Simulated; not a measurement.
# AgCrSe2, PBE +U: a self-consistent calculation at fixed positions

Program: an electronic-structure code (development build), plane waves with its own PAW datasets. The cell is strained, with displaced atoms. It was generated, and needn't be a real material.

## Input

Lengths are in Å, energies in eV and positions fractional. Keys for the starting density, mixing and convergence are left out.

```yaml
crystal:
  lattice:
    - [1.825827, -3.019447, 0.003137]
    - [-1.949852, 0.927916, 7.237763]
    - [-1.959843, -3.096821, 0.044451]
  atoms:
    - { symbol: Ag, position: [0.251657, 0.4606, 0.812993] }
    - { symbol: Cr, position: [0.004444, 0.004328, 0.990581], spin: 3.0 }
    - { symbol: Se, position: [0.442489, 0.791604, 0.784613] }
    - { symbol: Se, position: [0.455825, 0.184083, 0.268659] }
kpoints:
  mp_grid: { grid: [6, 3, 6], shift: [0.0, 0.5, 0.0] }
magnetization:
  spin_polarized: true
scf:
  occupations: { method: fermi_dirac }
hamiltonian:
  pseudopotentials: { kind: paw }
  xc: pbe
  hubbard:
    sites: [{ species: Cr, l: d, u_eff: 4.81 }]
    projectors: all-electron-ortho-atomic
basis:
  ecutwfc: 420
```

## Result

- Free energy: -21904.7929 eV per cell, -5476.1982 eV per atom (its zero depends on the PAW datasets)
- Energy extrapolated to zero smearing: -21904.7788 eV per cell
- Valence electrons: 65
- k-points at the start of the run: 56
- Spin: collinear
- Total spin moment of the cell: about 3.0 μB

Electrons near each atom are the smooth valence density's integral over a sphere (radii in Å: Ag 1.40, Cr 1.40, Se 1.40). The spheres may overlap, only waves up to 11 Å⁻¹ are summed, and the values aren't ionic charges. The spin moments are the program's own, from other spheres that don't overlap.

| Atom | Electrons | Spin moment, μB |
|---|---|---|
| Ag 1 | 17.98 | -0.04 |
| Cr 2 | 13.33 | 3.27 |
| Se 3 | 15.14 | -0.27 |
| Se 4 | 15.19 | -0.20 |

Eigenvalues of the Hubbard occupation matrices (spin up; spin down):

- Cr 2 3d: 0.61 0.69 0.98 0.99 0.99; 0.04 0.05 0.05 0.16 0.21

Long-wave Fourier components of the smooth valence density, as its integral over the cell times exp(-iG·r), in electrons:

| h k l | d, Å | Re | Im |
|---|---|---|---|
| 0 1 0 | 7.223 | 5.64 | -3.86 |
| 0 2 0 | 3.612 | 4.16 | 3.28 |
| 0 0 1 | 3.229 | 16.0 | 12.6 |
| 0 1 1 | 3.161 | -13.0 | -10.7 |
| 1 -1 0 | 3.129 | 4.88 | 10.5 |
| 1 0 1 | 3.032 | 20.9 | -4.75 |
| 1 0 0 | 3.023 | -11.5 | -19.8 |
| 1 -1 1 | 2.930 | -20.9 | 6.54 |
| 0 1 -1 | 2.773 | 20.9 | 13.5 |
| 1 -2 0 | 2.740 | 18.3 | -7.55 |
| 1 1 1 | 2.678 | 15.7 | 6.14 |
| 0 2 1 | 2.648 | -5.79 | 11.6 |
| 1 1 0 | 2.539 | 0.49 | 8.06 |
| 1 -2 1 | 2.481 | 3.10 | -7.76 |

This state isn't known to be the ground state.
